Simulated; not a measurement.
# Ga6Nb2, r2SCAN: a self-consistent calculation at fixed positions

Program: an electronic-structure code (development build), plane waves with its own PAW datasets. The cell is strained, with displaced atoms. It was generated, and needn't be a real material.

## Input

Lengths are in Å, energies in eV and positions fractional. Keys for the starting density, mixing and convergence are left out.

```yaml
crystal:
  lattice:
    - [-1.960021, 5.753656, 4.539261]
    - [3.885107, 0.017807, -0.038499]
    - [1.995635, 1.861101, -4.449515]
  atoms:
    - { symbol: Ga, position: [0.259173, 0.481575, 0.289481] }
    - { symbol: Ga, position: [0.736771, 0.466188, 0.76694] }
    - { symbol: Ga, position: [0.356167, 0.20229, 0.87331] }
    - { symbol: Ga, position: [0.921641, 0.242113, 0.433615] }
    - { symbol: Ga, position: [0.107275, 0.65678, 0.644139] }
    - { symbol: Ga, position: [0.63088, 0.839398, 0.143995] }
    - { symbol: Nb, position: [0.987281, 0.01253, 0.931118] }
    - { symbol: Nb, position: [0.556488, 0.077441, 0.519353] }
kpoints:
  mp_grid: { grid: [3, 5, 4], shift: [0.5, 0.5, 0.0] }
magnetization:
  spin_polarized: false
scf:
  occupations: { method: fermi_dirac }
  lower_state_search: "off"
hamiltonian:
  pseudopotentials: { kind: paw }
  xc: r2scan
basis:
  ecutwfc: 500
```

## Result

- Free energy: -31867.7861 eV per cell, -3983.4733 eV per atom (its zero depends on the PAW datasets)
- Energy extrapolated to zero smearing: -31867.7461 eV per cell
- Valence electrons: 104
- k-points at the start of the run: 31
- Spin: not polarised

Electrons near each atom are the smooth valence density's integral over a sphere (radii in Å: Ga 1.40, Nb 1.40). The spheres may overlap, only waves up to 11 Å⁻¹ are summed, and the values aren't ionic charges.

| Atom | Electrons |
|---|---|
| Ga 1 | 12.01 |
| Ga 2 | 12.61 |
| Ga 3 | 12.14 |
| Ga 4 | 12.56 |
| Ga 5 | 12.43 |
| Ga 6 | 12.17 |
| Nb 7 | 11.55 |
| Nb 8 | 11.45 |

Long-wave Fourier components of the smooth valence density, as the integral over the cell of the density times exp(-iG·r), in electrons:

| h k l | d, Å | Re | Im |
|---|---|---|---|
| 1 0 0 | 7.060 | 3.34 | 2.47 |
| 0 0 1 | 4.628 | -4.69 | 8.99 |
| 1 0 -1 | 4.451 | -3.50 | -6.84 |
| 1 -1 -1 | 3.587 | -8.31 | -3.08 |
| 0 1 0 | 3.534 | -1.20 | -10.4 |
| 2 0 0 | 3.530 | -0.98 | -6.15 |
| 1 0 1 | 3.471 | -8.48 | 5.51 |
| 0 1 1 | 3.414 | 14.1 | 3.23 |
| 1 -1 0 | 3.366 | -4.94 | 7.29 |
| 2 0 -1 | 3.255 | -4.84 | 2.41 |
| 2 -1 -1 | 3.018 | 5.12 | -6.00 |
| 1 1 0 | 2.989 | -7.51 | 8.27 |
| 1 1 1 | 2.732 | -2.81 | -0.11 |
| 2 -1 0 | 2.706 | -2.51 | 2.44 |

This state isn't known to be the ground state.
